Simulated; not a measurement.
# Tl4Zr2S6, PBE: a self-consistent calculation at fixed positions

Program: an electronic-structure code (development build), plane waves with its own PAW datasets. The cell is a slab in vacuum. It was generated, and needn't be a real material.

## Input

Lengths are in Å, energies in eV and positions fractional. Keys for the starting density, mixing and convergence are left out.

```yaml
crystal:
  lattice:
    - [3.679631, 0.0, 0.0]
    - [0.005237, 10.051059, 0.0]
    - [0.0, 0.0, 20.357962]
  atoms:
    - { symbol: Tl, position: [0.278348, 0.642366, 0.10168] }
    - { symbol: Tl, position: [0.854907, 0.342005, 0.045425] }
    - { symbol: Tl, position: [0.239682, 0.912495, 0.367225] }
    - { symbol: Tl, position: [0.779514, 0.949041, 0.163878] }
    - { symbol: Zr, position: [0.242684, 0.301701, 0.234074] }
    - { symbol: Zr, position: [0.766991, 0.581974, 0.300873] }
    - { symbol: S, position: [0.266049, 0.178323, 0.125707] }
    - { symbol: S, position: [0.738027, 0.799383, 0.01347] }
    - { symbol: S, position: [0.284208, 0.714177, 0.244171] }
    - { symbol: S, position: [0.727655, 0.135912, 0.275529] }
    - { symbol: S, position: [0.195877, 0.416169, 0.336281] }
    - { symbol: S, position: [0.788021, 0.445399, 0.188704] }
kpoints:
  mp_grid: { grid: [5, 2, 1], shift: [0.5, 0.5, 0.0] }
magnetization:
  spin_polarized: false
scf:
  occupations: { method: fermi_dirac }
  lower_state_search: "off"
hamiltonian:
  pseudopotentials: { kind: paw }
  xc: pbe
basis:
  ecutwfc: 420
```

## Result

- Free energy: -59563.9240 eV per cell, -4963.6603 eV per atom (its zero depends on the PAW datasets)
- Energy extrapolated to zero smearing: -59563.8445 eV per cell
- Valence electrons: 112
- k-points at the start of the run: 5
- Spin: not polarised

Electrons near each atom are the smooth valence density's integral over a sphere (radii in Å: Tl 1.40, Zr 1.40, S 1.32). The spheres may overlap, only waves up to 11 Å⁻¹ are summed, and the values aren't ionic charges.

| Atom | Electrons |
|---|---|
| Tl 1 | 11.17 |
| Tl 2 | 11.16 |
| Tl 3 | 11.12 |
| Tl 4 | 11.16 |
| Zr 5 | 10.16 |
| Zr 6 | 10.01 |
| S 7 | 5.28 |
| S 8 | 4.93 |
| S 9 | 5.34 |
| S 10 | 5.29 |
| S 11 | 5.50 |
| S 12 | 5.46 |

Long-wave Fourier components of the smooth valence density, as the integral over the cell of the density times exp(-iG·r), in electrons:

| h k l | d, Å | Re | Im |
|---|---|---|---|
| 0 0 1 | 20.358 | 26.6 | -81.4 |
| 0 0 2 | 10.179 | -25.0 | -16.6 |
| 0 1 0 | 10.051 | -8.93 | 1.26 |
| 0 1 1 | 9.012 | -7.91 | 2.62 |
| 0 1 -1 | 9.012 | -6.59 | -9.58 |
| 0 1 2 | 7.152 | -3.30 | 7.70 |
| 0 1 -2 | 7.152 | 7.71 | 0.35 |
| 0 0 3 | 6.786 | 10.2 | -4.11 |
| 0 1 3 | 5.624 | -1.10 | -1.17 |
| 0 1 -3 | 5.624 | -15.9 | 8.07 |
| 0 0 4 | 5.090 | -3.40 | -16.2 |
| 0 2 0 | 5.026 | -1.60 | 11.4 |
| 0 2 1 | 4.879 | -8.12 | -2.59 |
| 0 2 -1 | 4.879 | -15.8 | 3.83 |

This state isn't known to be the ground state.
